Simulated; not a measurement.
# Ru4Ge4Lu4, r2SCAN: a self-consistent calculation at fixed positions

Program: an electronic-structure code (development build), plane waves with its own PAW datasets. The cell is strained, with displaced atoms. It was generated, and needn't be a real material.

## Input

Lengths are in Å, energies in eV and positions fractional. Keys for the starting density, mixing and convergence are left out.

```yaml
crystal:
  lattice:
    - [6.934477, 0.133183, 0.025213]
    - [0.082554, 4.426164, 0.005467]
    - [0.026805, 0.009377, 7.219904]
  atoms:
    - { symbol: Ru, position: [0.136776, 0.176788, 0.54482] }
    - { symbol: Ru, position: [0.387171, 0.797728, 0.080163] }
    - { symbol: Ru, position: [0.602796, 0.21964, 0.918595] }
    - { symbol: Ru, position: [0.804217, 0.733173, 0.431925] }
    - { symbol: Ge, position: [0.79803, 0.274246, 0.608534] }
    - { symbol: Ge, position: [0.734899, 0.787666, 0.135277] }
    - { symbol: Ge, position: [0.32185, 0.212958, 0.832379] }
    - { symbol: Ge, position: [0.228055, 0.808493, 0.370676] }
    - { symbol: Lu, position: [0.492714, 0.263833, 0.349561] }
    - { symbol: Lu, position: [0.041053, 0.707879, 0.829738] }
    - { symbol: Lu, position: [0.012888, 0.270601, 0.180221] }
    - { symbol: Lu, position: [0.504753, 0.781766, 0.702151] }
kpoints:
  mp_grid: { grid: [3, 4, 3], shift: [0.5, 0.5, 0.5] }
magnetization:
  spin_polarized: false
scf:
  occupations: { method: fermi_dirac }
  lower_state_search: "off"
hamiltonian:
  pseudopotentials: { kind: paw }
  xc: r2scan
basis:
  ecutwfc: 500
```

## Result

- Free energy: -99752.5478 eV per cell, -8312.7123 eV per atom (its zero depends on the PAW datasets)
- Energy extrapolated to zero smearing: -99752.4241 eV per cell
- Valence electrons: 220
- k-points at the start of the run: 18
- Spin: not polarised

Electrons near each atom are the smooth valence density's integral over a sphere (radii in Å: Ru 1.40, Ge 1.40, Lu 1.40). The spheres may overlap, only waves up to 11 Å⁻¹ are summed, and the values aren't ionic charges.

| Atom | Electrons |
|---|---|
| Ru 1 | 15.59 |
| Ru 2 | 15.35 |
| Ru 3 | 15.64 |
| Ru 4 | 15.37 |
| Ge 5 | 13.35 |
| Ge 6 | 13.47 |
| Ge 7 | 13.99 |
| Ge 8 | 13.65 |
| Lu 9 | 22.94 |
| Lu 10 | 22.85 |
| Lu 11 | 22.88 |
| Lu 12 | 23.21 |

Long-wave Fourier components of the smooth valence density, as its integral over the cell times exp(-iG·r), in electrons:

| h k l | d, Å | Re | Im |
|---|---|---|---|
| 0 0 1 | 7.220 | -5.29 | 1.07 |
| 1 0 0 | 6.931 | -10.4 | -5.31 |
| 1 0 1 | 5.018 | 4.23 | -10.2 |
| 1 0 -1 | 4.982 | -4.17 | 3.22 |
| 0 1 0 | 4.424 | 12.5 | -0.59 |
| 1 1 0 | 3.795 | -15.0 | -10.8 |
| 0 1 1 | 3.776 | -18.4 | 9.51 |
| 0 1 -1 | 3.768 | 16.3 | 8.22 |
| 1 -1 0 | 3.667 | -9.45 | -8.19 |
| 0 0 2 | 3.610 | -20.4 | 10.1 |
| 2 0 0 | 3.465 | 30.4 | -5.90 |
| 1 1 1 | 3.367 | -11.2 | 9.74 |
| 1 1 -1 | 3.351 | 0.27 | 10.4 |
| 1 -1 1 | 3.272 | -8.38 | -5.99 |

This state isn't known to be the ground state.
